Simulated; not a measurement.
# I4Dy4O2, PBEsol: a self-consistent calculation at fixed positions

Program: an electronic-structure code (development build), plane waves with its own PAW datasets. The cell is a known structure type with other elements put in, at an estimated volume. It was generated, and needn't be a real material.

## Input

Lengths are in Å, energies in eV and positions fractional. Keys for the starting density, mixing and convergence are left out.

```yaml
crystal:
  lattice:
    - [0.0, 0.0, 6.29924]
    - [7.211321, 0.0, 0.0]
    - [3.60566, 6.301867, -3.14962]
  atoms:
    - { symbol: I, position: [0.84922, 0.29914, 0.69844] }
    - { symbol: I, position: [0.15078, 0.70086, 0.30156] }
    - { symbol: I, position: [0.65078, 0.99758, 0.30156] }
    - { symbol: I, position: [0.34922, 0.00242, 0.69844] }
    - { symbol: Dy, position: [0.59013, 0.58214, 0.18026] }
    - { symbol: Dy, position: [0.40987, 0.41786, 0.81974] }
    - { symbol: Dy, position: [0.90987, 0.7624, 0.81974] }
    - { symbol: Dy, position: [0.09013, 0.2376, 0.18026] }
    - { symbol: O, position: [0.25, 0.5, 0.0] }
    - { symbol: O, position: [0.75, 0.5, 0.0] }
kpoints:
  mp_grid: { grid: [3, 3, 3], shift: [0.0, 0.0, 0.5] }
magnetization:
  spin_polarized: false
scf:
  occupations: { method: methfessel_paxton, width: 0.0275 }
  lower_state_search: "off"
hamiltonian:
  pseudopotentials: { kind: paw }
  xc: pbesol
basis:
  ecutwfc: 420
```

## Result

- Free energy: -72836.0637 eV per cell, -7283.6064 eV per atom (its zero depends on the PAW datasets)
- Energy extrapolated to zero smearing: -72836.0582 eV per cell
- Valence electrons: 160
- k-points at the start of the run: 8
- Spin: not polarised

Electrons near each atom are the smooth valence density's integral over a sphere (radii in Å: I 1.40, Dy 1.40, O 0.95). The spheres may overlap, only waves up to 11 Å⁻¹ are summed, and the values aren't ionic charges.

| Atom | Electrons |
|---|---|
| I 1 | 15.12 |
| I 2 | 15.12 |
| I 3 | 15.12 |
| I 4 | 15.12 |
| Dy 5 | 17.96 |
| Dy 6 | 17.96 |
| Dy 7 | 17.96 |
| Dy 8 | 17.96 |
| O 9 | 5.66 |
| O 10 | 5.66 |

Long-wave Fourier components of the smooth valence density, as its integral over the cell times exp(-iG·r), in electrons:

| h k l | d, Å | Re | Im |
|---|---|---|---|
| 0 0 1 | 6.302 | 22.3 | 0.00 |
| 0 1 0 | 6.259 | -18.6 | 0.00 |
| 0 1 1 | 6.259 | -18.6 | 0.00 |
| 1 1 1 | 3.790 | -10.1 | 0.00 |
| 1 1 -1 | 3.790 | 10.1 | 0.00 |
| 1 -1 0 | 3.790 | 10.1 | 0.00 |
| 1 -1 -2 | 3.790 | -10.1 | 0.00 |
| 0 1 2 | 3.630 | -33.5 | 0.00 |
| 0 1 -1 | 3.630 | -33.5 | 0.00 |
| 0 2 1 | 3.606 | -35.5 | 0.00 |
| 0 0 2 | 3.151 | -57.9 | 0.00 |
| 2 0 -1 | 3.150 | 85.4 | 0.00 |
| 0 2 0 | 3.130 | 0.88 | 0.00 |
| 0 2 2 | 3.130 | 0.88 | 0.00 |

This state isn't known to be the ground state.
